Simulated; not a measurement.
# VF3K, HSE06: a self-consistent calculation at fixed positions

Program: an electronic-structure code (development build), plane waves with its own PAW datasets. The cell is strained, with displaced atoms. It was generated, and needn't be a real material.

## Input

Lengths are in Å, energies in eV and positions fractional. Keys for the starting density, mixing and convergence are left out.

```yaml
crystal:
  lattice:
    - [4.13853, 0.049412, -0.066842]
    - [0.049412, 4.081462, 0.003868]
    - [-0.066842, 0.003868, 4.088105]
  atoms:
    - { symbol: V, position: [0.497374, 0.502149, 0.504134], spin: 2.0 }
    - { symbol: F, position: [0.503637, 0.502294, 0.997883] }
    - { symbol: F, position: [0.996224, 0.504204, 0.48931] }
    - { symbol: F, position: [0.508858, 0.00583, 0.502964] }
    - { symbol: K, position: [0.994818, 0.989188, 0.993194] }
kpoints:
  mp_grid: { grid: [4, 5, 5], shift: [0, 0, 0] }
magnetization:
  spin_polarized: true
scf:
  occupations: { method: fermi_dirac }
hamiltonian:
  pseudopotentials: { kind: paw }
  xc: hse06
basis:
  ecutwfc: 420
```

## Result

- Free energy: -6880.9328 eV per cell, -1376.1866 eV per atom (its zero depends on the PAW datasets)
- Energy extrapolated to zero smearing: -6880.9328 eV per cell
- Valence electrons: 43
- k-points at the start of the run: 51
- Spin: collinear
- Total spin moment of the cell: about 3.0 μB

Electrons near each atom are the smooth valence density's integral over a sphere (radii in Å: V 1.40, F 0.96, K 1.40). The spheres may overlap, only waves up to 11 Å⁻¹ are summed, and the values aren't ionic charges. The spin moments are the program's own, from other spheres that don't overlap.

| Atom | Electrons | Spin moment, μB |
|---|---|---|
| V 1 | 12.42 | 2.22 |
| F 2 | 6.79 | 0.03 |
| F 3 | 6.78 | 0.03 |
| F 4 | 6.79 | 0.03 |
| K 5 | 7.83 | 0.00 |

Long-wave Fourier components of the smooth valence density, as its integral over the cell times exp(-iG·r), in electrons:

| h k l | d, Å | Re | Im |
|---|---|---|---|
| 1 0 0 | 4.136 | -9.87 | 0.69 |
| 0 0 1 | 4.087 | -9.84 | 0.31 |
| 0 1 0 | 4.081 | -9.86 | 0.59 |
| 1 0 -1 | 2.955 | 7.79 | 0.54 |
| 1 1 0 | 2.940 | 7.75 | 0.84 |
| 0 1 1 | 2.891 | 7.60 | 0.74 |
| 0 1 -1 | 2.884 | 7.59 | -0.03 |
| 1 -1 0 | 2.870 | 7.58 | -0.14 |
| 1 0 1 | 2.861 | 7.54 | -0.56 |
| 1 1 -1 | 2.411 | 11.2 | -0.92 |
| 1 -1 -1 | 2.376 | 11.1 | -0.89 |
| 1 1 1 | 2.363 | 11.0 | 0.38 |
| 1 -1 1 | 2.322 | 10.8 | 0.40 |
| 2 0 0 | 2.068 | 21.7 | -0.05 |

This state isn't known to be the ground state. A hybrid can settle in a wrong state on a partly filled d or f shell, so these values are doubtful.
